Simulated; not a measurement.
# B2Sn5Rh6, r2SCAN: a self-consistent calculation at fixed positions

Program: an electronic-structure code (development build), plane waves with its own PAW datasets. The cell is a slab in vacuum. It was generated, and needn't be a real material.

## Input

Lengths are in Å, energies in eV and positions fractional. Keys for the starting density, mixing and convergence are left out.

```yaml
crystal:
  lattice:
    - [5.631892, 0.0, 0.0]
    - [-0.056029, -6.813343, 0.0]
    - [0.0, 0.0, 21.47069244]
  atoms:
    - { symbol: B, position: [0.44203, 0.406469, 0.60211376] }
    - { symbol: Sn, position: [0.950202, 0.001974, 0.60162678] }
    - { symbol: Sn, position: [0.969486, 0.616998, 0.48887957] }
    - { symbol: Sn, position: [0.97256, 0.1292, 0.43630278] }
    - { symbol: B, position: [0.950496, 0.400385, 0.60411151] }
    - { symbol: Sn, position: [0.498474, 0.429225, 0.41638454] }
    - { symbol: Sn, position: [0.473381, 0.914111, 0.51182693] }
    - { symbol: Rh, position: [0.244897, 0.802739, 0.39588849] }
    - { symbol: Rh, position: [0.699824, 0.289432, 0.53061855] }
    - { symbol: Rh, position: [0.206691, 0.662297, 0.60361002] }
    - { symbol: Rh, position: [0.735832, 0.807046, 0.39771782] }
    - { symbol: Rh, position: [0.223, 0.285908, 0.53119132] }
    - { symbol: Rh, position: [0.698954, 0.667636, 0.60156748] }
kpoints:
  mp_grid: { grid: [3, 3, 1], shift: [0.0, 0.5, 0.0] }
magnetization:
  spin_polarized: false
scf:
  occupations: { method: fermi_dirac, width: 0.0207 }
  lower_state_search: "off"
hamiltonian:
  pseudopotentials: { kind: paw }
  xc: r2scan
efield:
  axis: 3
  dipole_correction: true
  amplitude: 0.017
basis:
  ecutwfc: 500
```

## Result

- Free energy: -68993.1517 eV per cell, -5307.1655 eV per atom (its zero depends on the PAW datasets)
- Energy extrapolated to zero smearing: -68993.1415 eV per cell
- Valence electrons: 178
- k-points at the start of the run: 5
- Spin: not polarised

Electrons near each atom are the smooth valence density's integral over a sphere (radii in Å: B 1.15, Sn 1.40, Rh 1.40). The spheres may overlap, only waves up to 11 Å⁻¹ are summed, and the values aren't ionic charges.

| Atom | Electrons |
|---|---|
| B 1 | 2.56 |
| Sn 2 | 12.17 |
| Sn 3 | 12.20 |
| Sn 4 | 12.20 |
| B 5 | 2.46 |
| Sn 6 | 12.06 |
| Sn 7 | 12.11 |
| Rh 8 | 16.03 |
| Rh 9 | 16.37 |
| Rh 10 | 16.22 |
| Rh 11 | 16.10 |
| Rh 12 | 16.39 |
| Rh 13 | 16.21 |

Long-wave Fourier components of the smooth valence density, as its integral over the cell times exp(-iG·r), in electrons:

| h k l | d, Å | Re | Im |
|---|---|---|---|
| 0 0 1 | 21.471 | -155 | 5.94 |
| 0 0 2 | 10.735 | 95.6 | -9.45 |
| 0 0 3 | 7.157 | -26.3 | 9.78 |
| 0 1 0 | 6.813 | -5.64 | 23.0 |
| 0 1 1 | 6.494 | 8.25 | -22.8 |
| 0 1 -1 | 6.494 | 2.00 | -5.61 |
| 0 1 2 | 5.753 | -9.58 | 5.91 |
| 0 1 -2 | 5.753 | 1.95 | -20.8 |
| 1 0 0 | 5.632 | 7.23 | 4.84 |
| 1 0 1 | 5.447 | -6.69 | 1.76 |
| 1 0 -1 | 5.447 | -5.13 | -10.2 |
| 0 0 4 | 5.368 | -26.2 | -8.32 |
| 1 0 2 | 4.987 | 3.52 | -5.58 |
| 1 0 -2 | 4.987 | 1.74 | 10.8 |

This state isn't known to be the ground state.
